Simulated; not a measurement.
# Ag2Be4, r2SCAN: a self-consistent calculation at fixed positions

Program: an electronic-structure code (development build), plane waves with its own PAW datasets. The cell is strained, with displaced atoms. It was generated, and needn't be a real material.

## Input

Lengths are in Å, energies in eV and positions fractional. Keys for the starting density, mixing and convergence are left out.

```yaml
crystal:
  lattice:
    - [-0.055627, 3.23217, 3.290922]
    - [3.113478, -0.029335, 3.264629]
    - [3.113243, 3.205643, -0.029099]
  atoms:
    - { symbol: Ag, position: [0.998856, 0.008199, 0.993158] }
    - { symbol: Ag, position: [0.253521, 0.245411, 0.245073] }
    - { symbol: Be, position: [0.641664, 0.61491, 0.619188] }
    - { symbol: Be, position: [0.117619, 0.625296, 0.637158] }
    - { symbol: Be, position: [0.624394, 0.609227, 0.121502] }
    - { symbol: Be, position: [0.621626, 0.131686, 0.632104] }
kpoints:
  mp_grid: { grid: [5, 5, 5], shift: [0.0, 0.0, 0.0] }
magnetization:
  spin_polarized: false
scf:
  occupations: { method: fermi_dirac }
  lower_state_search: "off"
hamiltonian:
  pseudopotentials: { kind: paw }
  xc: r2scan
basis:
  ecutwfc: 500
```

## Result

- Free energy: -15580.9088 eV per cell, -2596.8181 eV per atom (its zero depends on the PAW datasets)
- Energy extrapolated to zero smearing: -15580.8885 eV per cell
- Valence electrons: 46
- k-points at the start of the run: 63
- Spin: not polarised

Electrons near each atom are the smooth valence density's integral over a sphere (radii in Å: Ag 1.40, Be 1.31). The spheres may overlap, only waves up to 11 Å⁻¹ are summed, and the values aren't ionic charges.

| Atom | Electrons |
|---|---|
| Ag 1 | 18.30 |
| Ag 2 | 18.30 |
| Be 3 | 2.06 |
| Be 4 | 2.04 |
| Be 5 | 2.05 |
| Be 6 | 2.05 |

Long-wave Fourier components of the smooth valence density, as its integral over the cell times exp(-iG·r), in electrons:

| h k l | d, Å | Re | Im |
|---|---|---|---|
| 1 0 0 | 3.761 | 12.9 | -12.9 |
| 0 1 0 | 3.720 | 13.3 | -14.0 |
| 0 0 1 | 3.719 | 13.6 | -12.4 |
| 1 1 1 | 3.674 | 12.5 | 13.0 |
| 1 1 0 | 3.292 | 0.02 | -0.69 |
| 1 0 1 | 3.233 | -0.09 | 0.55 |
| 0 1 1 | 3.140 | 0.01 | -0.90 |
| 0 1 -1 | 2.308 | 19.9 | -0.94 |
| 2 1 1 | 2.305 | 19.9 | 0.24 |
| 1 0 -1 | 2.292 | 19.8 | -0.91 |
| 1 -1 0 | 2.273 | 19.6 | -0.01 |
| 1 2 1 | 2.253 | 19.4 | 0.18 |
| 1 1 2 | 2.233 | 19.2 | 1.00 |
| 2 1 0 | 1.986 | 8.34 | 7.92 |

This state isn't known to be the ground state.
